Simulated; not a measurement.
# SmBa2AsO6, PBEsol: a self-consistent calculation at fixed positions

Program: an electronic-structure code (development build), plane waves with its own PAW datasets. The cell is a known structure type with other elements put in, then strained and with its atoms displaced. It was generated, and needn't be a real material.

## Input

Lengths are in Å, energies in eV and positions fractional. Keys for the starting density, mixing and convergence are left out.

```yaml
crystal:
  lattice:
    - [0.039767, 4.159352, 4.092328]
    - [4.205331, -0.079384, 4.211478]
    - [4.148224, 4.221395, -0.022276]
  atoms:
    - { symbol: Sm, position: [0.507425, 0.537408, 0.475652] }
    - { symbol: Ba, position: [0.265566, 0.231613, 0.220094] }
    - { symbol: Ba, position: [0.710893, 0.768287, 0.790348] }
    - { symbol: As, position: [0.010199, 0.012714, 0.985994] }
    - { symbol: O, position: [0.761177, 0.239811, 0.221601] }
    - { symbol: O, position: [0.192269, 0.774945, 0.241973] }
    - { symbol: O, position: [0.272442, 0.753191, 0.765556] }
    - { symbol: O, position: [0.77803, 0.222482, 0.782658] }
    - { symbol: O, position: [0.211657, 0.229517, 0.766334] }
    - { symbol: O, position: [0.760438, 0.77103, 0.237385] }
kpoints:
  mp_grid: { grid: [4, 4, 4], shift: [0.0, 0.5, 0.5] }
magnetization:
  spin_polarized: false
scf:
  occupations: { method: methfessel_paxton, width: 0.0232 }
  lower_state_search: "off"
hamiltonian:
  pseudopotentials: { kind: paw }
  xc: pbesol
basis:
  ecutwfc: 420
```

## Result

- Free energy: -28052.5889 eV per cell, -2805.2589 eV per atom (its zero depends on the PAW datasets)
- Energy extrapolated to zero smearing: -28052.5881 eV per cell
- Valence electrons: 87
- k-points at the start of the run: 32
- Spin: not polarised

Electrons near each atom are the smooth valence density's integral over a sphere (radii in Å: Sm 1.40, Ba 1.40, As 1.40, O 0.95). The spheres may overlap, only waves up to 11 Å⁻¹ are summed, and the values aren't ionic charges.

| Atom | Electrons |
|---|---|
| Sm 1 | 14.09 |
| Ba 2 | 7.38 |
| Ba 3 | 7.39 |
| As 4 | 15.63 |
| O 5 | 5.65 |
| O 6 | 5.66 |
| O 7 | 5.67 |
| O 8 | 5.67 |
| O 9 | 5.73 |
| O 10 | 5.68 |

Long-wave Fourier components of the smooth valence density, as its integral over the cell times exp(-iG·r), in electrons:

| h k l | d, Å | Re | Im |
|---|---|---|---|
| 0 1 0 | 4.928 | 5.59 | 1.84 |
| 0 0 1 | 4.838 | 6.89 | -0.93 |
| 1 1 1 | 4.806 | 5.14 | 0.86 |
| 1 0 0 | 4.744 | 2.20 | 0.12 |
| 1 0 1 | 4.228 | 22.9 | 1.00 |
| 1 1 0 | 4.160 | 22.1 | -6.30 |
| 0 1 1 | 4.156 | 23.0 | -2.00 |
| 0 1 -1 | 3.017 | 16.1 | -5.75 |
| 1 2 1 | 2.975 | 15.9 | -4.30 |
| 1 -1 0 | 2.969 | 16.5 | 3.51 |
| 1 1 2 | 2.959 | 16.5 | 1.61 |
| 2 1 1 | 2.917 | 16.8 | -5.44 |
| 1 0 -1 | 2.907 | 15.0 | -0.60 |
| 1 -1 1 | 2.574 | -3.25 | -1.47 |

This state isn't known to be the ground state.
